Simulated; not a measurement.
# Au4Br4, r2SCAN: a self-consistent calculation at fixed positions

Program: an electronic-structure code (development build), plane waves with its own PAW datasets. The cell is strained, with displaced atoms. It was generated, and needn't be a real material.

## Input

Lengths are in Å, energies in eV and positions fractional. Keys for the starting density, mixing and convergence are left out.

```yaml
crystal:
  lattice:
    - [-3.376817, 3.346269, 4.507362]
    - [3.354945, -3.416604, 4.543714]
    - [3.35917, 3.398957, -4.560121]
  atoms:
    - { symbol: Au, position: [0.993942, 0.985727, 0.98265] }
    - { symbol: Au, position: [0.983367, 0.509768, 0.987853] }
    - { symbol: Au, position: [0.517444, 0.011328, 0.515133] }
    - { symbol: Au, position: [0.003978, 0.007031, 0.50537] }
    - { symbol: Br, position: [0.426974, 0.185009, 0.239646] }
    - { symbol: Br, position: [0.205007, 0.43537, 0.739422] }
    - { symbol: Br, position: [0.597233, 0.825279, 0.758977] }
    - { symbol: Br, position: [0.811704, 0.559259, 0.239141] }
kpoints:
  mp_grid: { grid: [4, 4, 4], shift: [0.5, 0.0, 0.0] }
magnetization:
  spin_polarized: false
scf:
  occupations: { method: fermi_dirac }
  lower_state_search: "off"
hamiltonian:
  pseudopotentials: { kind: paw }
  xc: r2scan
basis:
  ecutwfc: 500
```

## Result

- Free energy: -63825.5797 eV per cell, -7978.1975 eV per atom (its zero depends on the PAW datasets)
- Energy extrapolated to zero smearing: -63825.5797 eV per cell
- Valence electrons: 104
- k-points at the start of the run: 32
- Spin: not polarised

Electrons near each atom are the smooth valence density's integral over a sphere (radii in Å: Au 1.40, Br 1.40). The spheres may overlap, only waves up to 11 Å⁻¹ are summed, and the values aren't ionic charges.

| Atom | Electrons |
|---|---|
| Au 1 | 18.17 |
| Au 2 | 17.85 |
| Au 3 | 17.88 |
| Au 4 | 17.90 |
| Br 5 | 6.26 |
| Br 6 | 6.20 |
| Br 7 | 6.59 |
| Br 8 | 6.29 |

Long-wave Fourier components of the smooth valence density, as its integral over the cell times exp(-iG·r), in electrons:

| h k l | d, Å | Re | Im |
|---|---|---|---|
| 0 1 -1 | 5.449 | -26.4 | 1.54 |
| 1 0 -1 | 5.405 | 27.1 | -0.26 |
| 0 1 0 | 5.380 | 26.9 | 0.24 |
| 1 0 0 | 5.368 | 26.7 | 4.14 |
| 1 -1 0 | 4.771 | 1.63 | -2.52 |
| 0 0 1 | 4.746 | 0.53 | 4.82 |
| 1 1 -1 | 4.525 | 1.27 | -0.05 |
| 1 -1 1 | 3.372 | -13.2 | -3.59 |
| 1 -1 -1 | 3.357 | 13.2 | -4.43 |
| 1 1 -2 | 3.299 | 9.21 | -1.25 |
| 0 2 -1 | 3.296 | 9.12 | -0.82 |
| 2 0 -1 | 3.271 | -9.38 | 4.64 |
| 1 1 0 | 3.252 | -9.43 | 3.22 |
| 1 -2 1 | 2.875 | 25.1 | 1.88 |

This state isn't known to be the ground state.
